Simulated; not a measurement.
# Dy2Ru2As2O2, r2SCAN: a self-consistent calculation at fixed positions

Program: an electronic-structure code (development build), plane waves with its own PAW datasets. The cell matches entry 4329932 of the Crystallography Open Database, at 0.961 times its volume per atom.

## Input

Lengths are in Å, energies in eV and positions fractional. Keys for the starting density, mixing and convergence are left out.

```yaml
crystal:
  lattice:
    - [3.96757109, 0.0, 0.0]
    - [0.0, 3.95531408, 0.0]
    - [0.0, 0.0, 7.89978238]
  atoms:
    - { symbol: Dy, position: [0.25, 0.25, 0.13183], spin: 5.0 }
    - { symbol: Dy, position: [0.75, 0.75, 0.86817], spin: -5.0 }
    - { symbol: Ru, position: [0.75, 0.25, 0.5007], spin: 2.0 }
    - { symbol: Ru, position: [0.25, 0.75, 0.4993], spin: -2.0 }
    - { symbol: As, position: [0.25, 0.25, 0.6682] }
    - { symbol: As, position: [0.75, 0.75, 0.3318] }
    - { symbol: O, position: [0.75, 0.25, 0.991] }
    - { symbol: O, position: [0.25, 0.75, 0.009] }
kpoints:
  mp_grid: { grid: [5, 5, 3], shift: [0.5, 0.5, 0.0] }
magnetization:
  spin_polarized: true
scf:
  occupations: { method: fermi_dirac }
hamiltonian:
  pseudopotentials: { kind: paw }
  xc: r2scan
basis:
  ecutwfc: 500
```

## Result

- Free energy: -43894.8875 eV per cell, -5486.8609 eV per atom (its zero depends on the PAW datasets)
- Energy extrapolated to zero smearing: -43894.8326 eV per cell
- Valence electrons: 114
- k-points at the start of the run: 18
- Spin: collinear
- Total spin moment of the cell: about 0.0 μB

Electrons near each atom are the smooth valence density's integral over a sphere (radii in Å: Dy 1.40, Ru 1.40, As 1.40, O 0.95). The spheres may overlap, only waves up to 11 Å⁻¹ are summed, and the values aren't ionic charges. The spin moments are the program's own, from other spheres that don't overlap.

| Atom | Electrons | Spin moment, μB |
|---|---|---|
| Dy 1 | 17.90 | 4.84 |
| Dy 2 | 17.90 | -4.84 |
| Ru 3 | 15.57 | 0.00 |
| Ru 4 | 15.57 | 0.00 |
| As 5 | 14.71 | 0.00 |
| As 6 | 14.71 | 0.00 |
| O 7 | 5.80 | -0.01 |
| O 8 | 5.80 | 0.01 |

Long-wave Fourier components of the smooth valence density, as its integral over the cell times exp(-iG·r), in electrons:

| h k l | d, Å | Re | Im |
|---|---|---|---|
| 0 0 1 | 7.900 | -7.02 | 0.00 |
| 0 0 2 | 3.950 | 19.4 | 0.00 |
| 1 0 1 | 3.546 | -1.85 | 0.00 |
| 1 0 -1 | 3.546 | 1.85 | 0.00 |
| 0 1 1 | 3.537 | -0.50 | 0.00 |
| 0 1 -1 | 3.537 | 0.50 | 0.00 |
| 1 1 0 | 2.801 | -16.2 | 0.00 |
| 1 -1 0 | 2.801 | 16.2 | 0.00 |
| 1 0 2 | 2.799 | -41.0 | 0.00 |
| 1 0 -2 | 2.799 | 41.0 | 0.00 |
| 0 1 2 | 2.795 | -39.3 | 0.00 |
| 0 1 -2 | 2.795 | 39.3 | 0.00 |
| 1 1 1 | 2.640 | -15.1 | 0.00 |
| 1 1 -1 | 2.640 | -15.1 | 0.00 |

This state isn't known to be the ground state. An open f shell has many self-consistent states, and a run often ends in a higher one.
